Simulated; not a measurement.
# Cd2S8Lu4, r2SCAN: a self-consistent calculation at fixed positions

Program: an electronic-structure code (development build), plane waves with its own PAW datasets. The cell is a known structure type with other elements put in, then strained and with its atoms displaced. It was generated, and needn't be a real material.

## Input

Lengths are in Å, energies in eV and positions fractional. Keys for the starting density, mixing and convergence are left out.

```yaml
crystal:
  lattice:
    - [0.276019, 5.485664, 5.632104]
    - [5.409668, 0.159876, 5.748247]
    - [5.459443, 5.651582, 0.110101]
  atoms:
    - { symbol: Cd, position: [0.99697, 0.002359, 0.998001] }
    - { symbol: Cd, position: [0.246441, 0.25251, 0.257841] }
    - { symbol: S, position: [0.37122, 0.372921, 0.380349] }
    - { symbol: S, position: [0.375403, 0.875524, 0.874684] }
    - { symbol: S, position: [0.380346, 0.373257, 0.868496] }
    - { symbol: S, position: [0.870084, 0.376438, 0.880482] }
    - { symbol: S, position: [0.865975, 0.383673, 0.380874] }
    - { symbol: S, position: [0.871559, 0.873275, 0.876057] }
    - { symbol: S, position: [0.368172, 0.879231, 0.373981] }
    - { symbol: S, position: [0.881039, 0.876158, 0.374772] }
    - { symbol: Lu, position: [0.628024, 0.622905, 0.620344] }
    - { symbol: Lu, position: [0.130521, 0.626274, 0.621897] }
    - { symbol: Lu, position: [0.628793, 0.620407, 0.124067] }
    - { symbol: Lu, position: [0.623853, 0.126804, 0.622266] }
kpoints:
  mp_grid: { grid: [3, 3, 3], shift: [0.5, 0.0, 0.5] }
magnetization:
  spin_polarized: false
scf:
  occupations: { method: gaussian, width: 0.0202 }
  lower_state_search: "off"
hamiltonian:
  pseudopotentials: { kind: paw }
  xc: r2scan
basis:
  ecutwfc: 500
```

## Result

- Free energy: -82782.6790 eV per cell, -5913.0485 eV per atom (its zero depends on the PAW datasets)
- Energy extrapolated to zero smearing: -82782.6790 eV per cell
- Valence electrons: 188
- k-points at the start of the run: 14
- Spin: not polarised

Electrons near each atom are the smooth valence density's integral over a sphere (radii in Å: Cd 1.40, S 1.32, Lu 1.40). The spheres may overlap, only waves up to 11 Å⁻¹ are summed, and the values aren't ionic charges.

| Atom | Electrons |
|---|---|
| Cd 1 | 19.00 |
| Cd 2 | 18.97 |
| S 3 | 5.49 |
| S 4 | 5.52 |
| S 5 | 5.47 |
| S 6 | 5.51 |
| S 7 | 5.56 |
| S 8 | 5.46 |
| S 9 | 5.50 |
| S 10 | 5.48 |
| Lu 11 | 22.79 |
| Lu 12 | 22.81 |
| Lu 13 | 22.79 |
| Lu 14 | 22.81 |

Long-wave Fourier components of the smooth valence density, as its integral over the cell times exp(-iG·r), in electrons:

| h k l | d, Å | Re | Im |
|---|---|---|---|
| 1 1 1 | 6.529 | -13.7 | -13.5 |
| 0 0 1 | 6.356 | -15.8 | 13.3 |
| 0 1 0 | 6.269 | -14.7 | 12.8 |
| 1 0 0 | 6.093 | -13.4 | 14.1 |
| 1 1 0 | 5.631 | 1.17 | -0.06 |
| 1 0 1 | 5.481 | 1.18 | 1.01 |
| 0 1 1 | 5.286 | 0.76 | 1.06 |
| 1 2 1 | 3.937 | 30.9 | -2.03 |
| 0 1 -1 | 3.934 | 30.9 | -0.30 |
| 1 1 2 | 3.925 | 30.9 | -2.20 |
| 2 1 1 | 3.922 | 30.8 | 1.03 |
| 1 0 -1 | 3.777 | 30.3 | 2.48 |
| 1 -1 0 | 3.695 | 30.0 | -1.38 |
| 2 2 1 | 3.425 | 39.5 | -41.2 |

This state isn't known to be the ground state.
